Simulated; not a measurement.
# Ag4Hg2S4, a composed functional: a self-consistent calculation at fixed positions

Program: an electronic-structure code (development build), plane waves with its own PAW datasets. The cell matches entry 9009717 of the Crystallography Open Database, at 0.995 times its volume per atom.

## Input

Lengths are in Å, energies in eV and positions fractional. Keys for the starting density, mixing and convergence are left out.

```yaml
crystal:
  lattice:
    - [4.032054, 0.0, 0.0]
    - [0.0, 7.990442, 0.0]
    - [-1.933807, 0.0, 6.278152]
  atoms:
    - { symbol: Ag, position: [0.6297, 0.1511, 0.4081] }
    - { symbol: Ag, position: [0.3703, 0.6511, 0.0919] }
    - { symbol: Ag, position: [0.3703, 0.8489, 0.5919] }
    - { symbol: Ag, position: [0.6297, 0.3489, 0.9081] }
    - { symbol: Hg, position: [0.0, 0.0, 0.0] }
    - { symbol: Hg, position: [0.0, 0.5, 0.5] }
    - { symbol: S, position: [0.2014, 0.3705, 0.2338] }
    - { symbol: S, position: [0.7986, 0.8705, 0.2662] }
    - { symbol: S, position: [0.7986, 0.6295, 0.7662] }
    - { symbol: S, position: [0.2014, 0.1295, 0.7338] }
kpoints:
  mp_grid: { grid: [5, 3, 3], shift: [0.0, 0.5, 0.5] }
magnetization:
  spin_polarized: false
scf:
  occupations: { method: fermi_dirac }
  lower_state_search: "off"
hamiltonian:
  pseudopotentials: { kind: paw }
  xc: { exchange: { slater: 0.84, rpbe: 0.16 }, correlation: lda }
basis:
  ecutwfc: 420
```

## Result

- Free energy: -60641.6641 eV per cell, -6064.1664 eV per atom (its zero depends on the PAW datasets)
- Energy extrapolated to zero smearing: -60641.6636 eV per cell
- Valence electrons: 140
- k-points at the start of the run: 16
- Spin: not polarised

Electrons near each atom are the smooth valence density's integral over a sphere (radii in Å: Ag 1.40, Hg 1.40, S 1.32). The spheres may overlap, only waves up to 11 Å⁻¹ are summed, and the values aren't ionic charges.

| Atom | Electrons |
|---|---|
| Ag 1 | 18.01 |
| Ag 2 | 18.01 |
| Ag 3 | 18.01 |
| Ag 4 | 18.01 |
| Hg 5 | 18.67 |
| Hg 6 | 18.67 |
| S 7 | 5.33 |
| S 8 | 5.33 |
| S 9 | 5.33 |
| S 10 | 5.33 |

Long-wave Fourier components of the smooth valence density, as its integral over the cell times exp(-iG·r), in electrons:

| h k l | d, Å | Re | Im |
|---|---|---|---|
| 0 1 1 | 4.937 | 0.32 | 0.00 |
| 0 1 -1 | 4.937 | 0.32 | 0.00 |
| 0 2 0 | 3.995 | 10.1 | 0.00 |
| 1 0 0 | 3.853 | -6.27 | 0.00 |
| 1 1 0 | 3.471 | 23.9 | 0.00 |
| 1 -1 0 | 3.471 | -23.9 | 0.00 |
| 1 1 -1 | 3.449 | 24.7 | 0.00 |
| 1 -1 -1 | 3.449 | 24.7 | 0.00 |
| 0 2 1 | 3.371 | -15.8 | 0.00 |
| 0 2 -1 | 3.371 | 15.8 | 0.00 |
| 0 0 2 | 3.139 | 35.9 | 0.00 |
| 0 1 2 | 2.922 | 35.4 | 0.00 |
| 0 1 -2 | 2.922 | -35.4 | 0.00 |
| 1 0 -2 | 2.885 | 42.2 | 0.00 |

This state isn't known to be the ground state.
